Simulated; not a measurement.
# Bi4Nd2Cd2, a composed functional: a self-consistent calculation at fixed positions

Program: an electronic-structure code (development build), plane waves with its own PAW datasets. The cell is a known structure type with other elements put in, then strained and with its atoms displaced. It was generated, and needn't be a real material.

## Input

Lengths are in Å, energies in eV and positions fractional. Keys for the starting density, mixing and convergence are left out.

```yaml
crystal:
  lattice:
    - [4.694285, -0.067424, 0.005651]
    - [-0.067424, 4.83973, -0.037583]
    - [0.012107, -0.080514, 10.113396]
  atoms:
    - { symbol: Bi, position: [0.249705, 0.239449, 0.823533] }
    - { symbol: Bi, position: [0.733424, 0.742534, 0.190213] }
    - { symbol: Nd, position: [0.775131, 0.739231, 0.755302] }
    - { symbol: Nd, position: [0.251856, 0.251216, 0.216156] }
    - { symbol: Bi, position: [0.755185, 0.311159, 0.503279] }
    - { symbol: Bi, position: [0.245867, 0.71112, 0.52115] }
    - { symbol: Cd, position: [0.76752, 0.263121, 0.003887] }
    - { symbol: Cd, position: [0.209227, 0.763381, 0.021295] }
kpoints:
  mp_grid: { grid: [4, 4, 2], shift: [0.0, 0.5, 0.5] }
magnetization:
  spin_polarized: false
scf:
  occupations: { method: fermi_dirac }
  lower_state_search: standard
hamiltonian:
  pseudopotentials: { kind: paw }
  xc: { exchange: r2scan, correlation: pbe }
basis:
  ecutwfc: 500
```

## Result

- Free energy: -80858.5837 eV per cell, -10107.3230 eV per atom (its zero depends on the PAW datasets)
- Energy extrapolated to zero smearing: -80858.2284 eV per cell
- Valence electrons: 128
- k-points at the start of the run: 16
- Spin: not polarised

Electrons near each atom are the smooth valence density's integral over a sphere (radii in Å: Bi 1.40, Nd 1.40, Cd 1.40). The spheres may overlap, only waves up to 11 Å⁻¹ are summed, and the values aren't ionic charges.

| Atom | Electrons |
|---|---|
| Bi 1 | 12.94 |
| Bi 2 | 12.97 |
| Nd 3 | 11.53 |
| Nd 4 | 11.55 |
| Bi 5 | 12.86 |
| Bi 6 | 12.88 |
| Cd 7 | 18.85 |
| Cd 8 | 18.87 |

Long-wave Fourier components of the smooth valence density, as its integral over the cell times exp(-iG·r), in electrons:

| h k l | d, Å | Re | Im |
|---|---|---|---|
| 0 0 1 | 10.112 | 24.7 | -1.09 |
| 0 0 2 | 5.056 | 21.3 | -11.2 |
| 0 1 0 | 4.838 | -7.56 | 0.48 |
| 1 0 0 | 4.693 | 7.04 | 0.24 |
| 0 1 -1 | 4.391 | 4.94 | -3.06 |
| 0 1 1 | 4.338 | 8.59 | -3.14 |
| 1 0 1 | 4.260 | 5.71 | 0.01 |
| 1 0 -1 | 4.253 | 3.94 | -4.17 |
| 0 1 -2 | 3.523 | -20.1 | -3.56 |
| 0 1 2 | 3.469 | 9.92 | -1.04 |
| 1 0 2 | 3.443 | 9.96 | -0.89 |
| 1 0 -2 | 3.436 | 0.54 | -0.19 |
| 1 -1 0 | 3.417 | -12.7 | -7.45 |
| 0 0 3 | 3.371 | -11.3 | -2.09 |

This state isn't known to be the ground state.
